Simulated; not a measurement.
# Te4IAl2, r2SCAN: a self-consistent calculation at fixed positions

Program: an electronic-structure code (development build), plane waves with its own PAW datasets. The cell is a crystal's, with a point defect. It was generated, and needn't be a real material.

## Input

Lengths are in Å, energies in eV and positions fractional. Keys for the starting density, mixing and convergence are left out.

```yaml
crystal:
  lattice:
    - [0.077233, 6.476247, 0.122531]
    - [6.667661, 0.077233, 0.07683]
    - [3.296568, 3.155726, -6.611128]
  atoms:
    - { symbol: Te, position: [0.377269, 0.384539, 0.73625] }
    - { symbol: Te, position: [0.625066, 0.12421, 0.230913] }
    - { symbol: Te, position: [0.880639, 0.884058, 0.740102] }
    - { symbol: Te, position: [0.11115, 0.621064, 0.256986] }
    - { symbol: I, position: [0.007449, 0.002698, 0.978321] }
    - { symbol: Al, position: [0.487043, 0.496531, 0.996887] }
    - { symbol: Al, position: [0.246083, 0.737607, 0.512968] }
kpoints:
  mp_grid: { grid: [3, 3, 3], shift: [0.5, 0.5, 0.0] }
magnetization:
  spin_polarized: false
scf:
  occupations: { method: fermi_dirac }
  lower_state_search: "off"
hamiltonian:
  pseudopotentials: { kind: paw }
  xc: r2scan
total_charge: -1
basis:
  ecutwfc: 500
```

## Result

- Free energy: -36581.0370 eV per cell, -5225.8624 eV per atom (its zero depends on the PAW datasets)
- Energy extrapolated to zero smearing: -36580.9436 eV per cell
- Valence electrons: 88
- k-points at the start of the run: 14
- Spin: not polarised

Electrons near each atom are the smooth valence density's integral over a sphere (radii in Å: Te 1.40, I 1.40, Al 1.40). The spheres may overlap, only waves up to 11 Å⁻¹ are summed, and the values aren't ionic charges.

| Atom | Electrons |
|---|---|
| Te 1 | 14.16 |
| Te 2 | 14.12 |
| Te 3 | 14.11 |
| Te 4 | 14.11 |
| I 5 | 15.21 |
| Al 6 | 1.72 |
| Al 7 | 1.78 |

Long-wave Fourier components of the smooth valence density, as its integral over the cell times exp(-iG·r), in electrons:

| h k l | d, Å | Re | Im |
|---|---|---|---|
| 0 0 1 | 6.706 | 13.8 | 2.22 |
| 0 1 0 | 6.022 | 12.3 | 1.34 |
| 0 1 1 | 5.917 | 14.2 | -1.29 |
| 1 0 0 | 5.914 | 13.6 | -2.00 |
| 1 0 1 | 5.747 | 12.3 | 4.00 |
| 1 1 1 | 4.697 | 13.2 | 3.77 |
| 1 -1 0 | 4.591 | 13.1 | -0.12 |
| 1 1 0 | 3.926 | 14.7 | 45.0 |
| 1 -1 -1 | 3.807 | 12.6 | -46.7 |
| 1 1 2 | 3.773 | 17.9 | -41.7 |
| 1 -1 1 | 3.769 | 9.72 | 45.7 |
| 0 1 -1 | 3.752 | 12.7 | -3.80 |
| 1 0 -1 | 3.743 | 8.73 | 0.53 |
| 0 1 2 | 3.675 | 8.19 | 1.39 |

This state isn't known to be the ground state.
